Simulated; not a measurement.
# Ga4Au8, PBE: a self-consistent calculation at fixed positions

Program: an electronic-structure code (development build), plane waves with its own PAW datasets. The cell is disordered. It was generated, and needn't be a real material.

## Input

Lengths are in Å, energies in eV and positions fractional. Keys for the starting density, mixing and convergence are left out.

```yaml
crystal:
  lattice:
    - [6.446665, 0.372799, 0.264501]
    - [-0.861917, 6.326487, 0.535871]
    - [0.005722, -0.229625, 5.345558]
  atoms:
    - { symbol: Ga, position: [0.432521, 0.577809, 0.866638] }
    - { symbol: Ga, position: [0.506399, 0.108484, 0.742797] }
    - { symbol: Au, position: [0.825501, 0.266219, 0.45618] }
    - { symbol: Au, position: [0.79332, 0.810865, 0.35578] }
    - { symbol: Au, position: [0.075715, 0.552473, 0.170298] }
    - { symbol: Au, position: [0.238374, 0.115862, 0.127096] }
    - { symbol: Ga, position: [0.323967, 0.376411, 0.484365] }
    - { symbol: Ga, position: [0.754725, 0.834913, 0.866143] }
    - { symbol: Au, position: [0.03011, 0.596351, 0.671802] }
    - { symbol: Au, position: [0.371887, 0.787163, 0.404046] }
    - { symbol: Au, position: [0.852757, 0.232508, 0.957621] }
    - { symbol: Au, position: [0.109561, 0.021733, 0.661271] }
kpoints:
  mp_grid: { grid: [3, 3, 4], shift: [0.0, 0.0, 0.0] }
magnetization:
  spin_polarized: false
scf:
  occupations: { method: fermi_dirac }
  lower_state_search: "off"
hamiltonian:
  pseudopotentials: { kind: paw }
  xc: pbe
basis:
  ecutwfc: 420
```

## Result

- Free energy: -120325.5971 eV per cell, -10027.1331 eV per atom (its zero depends on the PAW datasets)
- Energy extrapolated to zero smearing: -120325.5348 eV per cell
- Valence electrons: 204
- k-points at the start of the run: 19
- Spin: not polarised

Electrons near each atom are the smooth valence density's integral over a sphere (radii in Å: Ga 1.40, Au 1.40). The spheres may overlap, only waves up to 11 Å⁻¹ are summed, and the values aren't ionic charges.

| Atom | Electrons |
|---|---|
| Ga 1 | 11.92 |
| Ga 2 | 12.18 |
| Au 3 | 17.96 |
| Au 4 | 17.89 |
| Au 5 | 18.01 |
| Au 6 | 17.88 |
| Ga 7 | 12.20 |
| Ga 8 | 12.18 |
| Au 9 | 18.09 |
| Au 10 | 17.95 |
| Au 11 | 17.99 |
| Au 12 | 18.04 |

Long-wave Fourier components of the smooth valence density, as its integral over the cell times exp(-iG·r), in electrons:

| h k l | d, Å | Re | Im |
|---|---|---|---|
| 1 0 0 | 6.439 | 29.3 | -8.96 |
| 0 1 0 | 6.384 | 6.20 | 0.06 |
| 0 0 1 | 5.341 | -16.9 | 7.20 |
| 1 -1 0 | 4.715 | -10.8 | 13.8 |
| 1 1 0 | 4.371 | -7.87 | 1.56 |
| 1 0 1 | 4.200 | -5.17 | 1.29 |
| 0 1 1 | 4.188 | 5.94 | -4.01 |
| 1 0 -1 | 4.027 | 7.44 | 8.62 |
| 0 1 -1 | 4.010 | -5.18 | -16.6 |
| 1 -1 -1 | 3.537 | -1.65 | 1.21 |
| 1 -1 1 | 3.532 | 11.3 | 6.42 |
| 1 1 1 | 3.485 | -13.5 | 7.49 |
| 1 1 -1 | 3.289 | 3.13 | -14.7 |
| 2 0 0 | 3.220 | -12.4 | 26.4 |

This state isn't known to be the ground state.
